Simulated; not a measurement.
# Se7SAu8, PBE: a self-consistent calculation at fixed positions

Program: an electronic-structure code (development build), plane waves with its own PAW datasets. The cell is a crystal's, with a point defect. It was generated, and needn't be a real material.

## Input

Lengths are in Å, energies in eV and positions fractional. Keys for the starting density, mixing and convergence are left out.

```yaml
crystal:
  lattice:
    - [2.498331, 1.89802, 5.954082]
    - [8.524509, -3.660641, -0.040719]
    - [4.304312, 5.586892, 0.015746]
  atoms:
    - { symbol: Se, position: [0.721933, 0.438843, 0.742385] }
    - { symbol: Se, position: [0.729517, 0.934957, 0.711883] }
    - { symbol: S, position: [0.721001, 0.199543, 0.226759] }
    - { symbol: Se, position: [0.763268, 0.675601, 0.207113] }
    - { symbol: Se, position: [0.270793, 0.313535, 0.758422] }
    - { symbol: Se, position: [0.240892, 0.814589, 0.793842] }
    - { symbol: Se, position: [0.290419, 0.05256, 0.310425] }
    - { symbol: Se, position: [0.267089, 0.574249, 0.277699] }
    - { symbol: Au, position: [0.498885, 0.998869, 0.474373] }
    - { symbol: Au, position: [0.505678, 0.4975, 0.453155] }
    - { symbol: Au, position: [0.489961, 0.250495, 0.00869] }
    - { symbol: Au, position: [0.480523, 0.733193, 0.998471] }
    - { symbol: Au, position: [0.003178, 0.988353, 0.971524] }
    - { symbol: Au, position: [0.983694, 0.498883, 0.03352] }
    - { symbol: Au, position: [0.018307, 0.242602, 0.495995] }
    - { symbol: Au, position: [0.977901, 0.750473, 0.522072] }
kpoints:
  mp_grid: { grid: [3, 2, 3], shift: [0.5, 0.0, 0.5] }
magnetization:
  spin_polarized: true
scf:
  occupations: { method: fermi_dirac }
hamiltonian:
  pseudopotentials: { kind: paw }
  xc: pbe
total_charge: -1
basis:
  ecutwfc: 420
```

## Result

- Free energy: -144366.1533 eV per cell, -9022.8846 eV per atom (its zero depends on the PAW datasets)
- Energy extrapolated to zero smearing: -144366.0786 eV per cell
- Valence electrons: 271
- k-points at the start of the run: 10
- Spin: collinear, with every site's spin moment under 0.01 μB

Electrons near each atom are the smooth valence density's integral over a sphere (radii in Å: Se 1.40, S 1.32, Au 1.40). The spheres may overlap, only waves up to 11 Å⁻¹ are summed, and the values aren't ionic charges.

| Atom | Electrons |
|---|---|
| Se 1 | 14.95 |
| Se 2 | 15.16 |
| S 3 | 5.19 |
| Se 4 | 15.42 |
| Se 5 | 14.94 |
| Se 6 | 15.34 |
| Se 7 | 15.67 |
| Se 8 | 15.42 |
| Au 9 | 18.22 |
| Au 10 | 18.01 |
| Au 11 | 17.91 |
| Au 12 | 18.03 |
| Au 13 | 17.94 |
| Au 14 | 18.02 |
| Au 15 | 17.80 |
| Au 16 | 17.91 |

Long-wave Fourier components of the smooth valence density, as its integral over the cell times exp(-iG·r), in electrons:

| h k l | d, Å | Re | Im |
|---|---|---|---|
| 0 1 0 | 8.909 | -5.51 | 11.5 |
| 0 0 1 | 6.202 | -2.29 | 3.41 |
| 1 0 0 | 5.951 | -10.2 | -10.0 |
| 1 0 1 | 5.634 | -6.82 | 9.44 |
| 0 1 1 | 5.546 | -2.40 | 18.7 |
| 1 1 1 | 5.501 | 2.88 | 11.4 |
| 1 1 0 | 5.280 | -8.15 | -1.66 |
| 0 1 -1 | 4.731 | -14.0 | -5.84 |
| 1 -1 0 | 4.673 | 10.8 | -13.6 |
| 0 2 0 | 4.454 | 7.51 | 4.79 |
| 1 -1 1 | 4.258 | -5.81 | -1.95 |
| 1 2 1 | 4.089 | 72.0 | 23.0 |
| 0 2 1 | 3.946 | -76.4 | -12.0 |
| 1 2 0 | 3.815 | -11.1 | 13.4 |

This state isn't known to be the ground state.
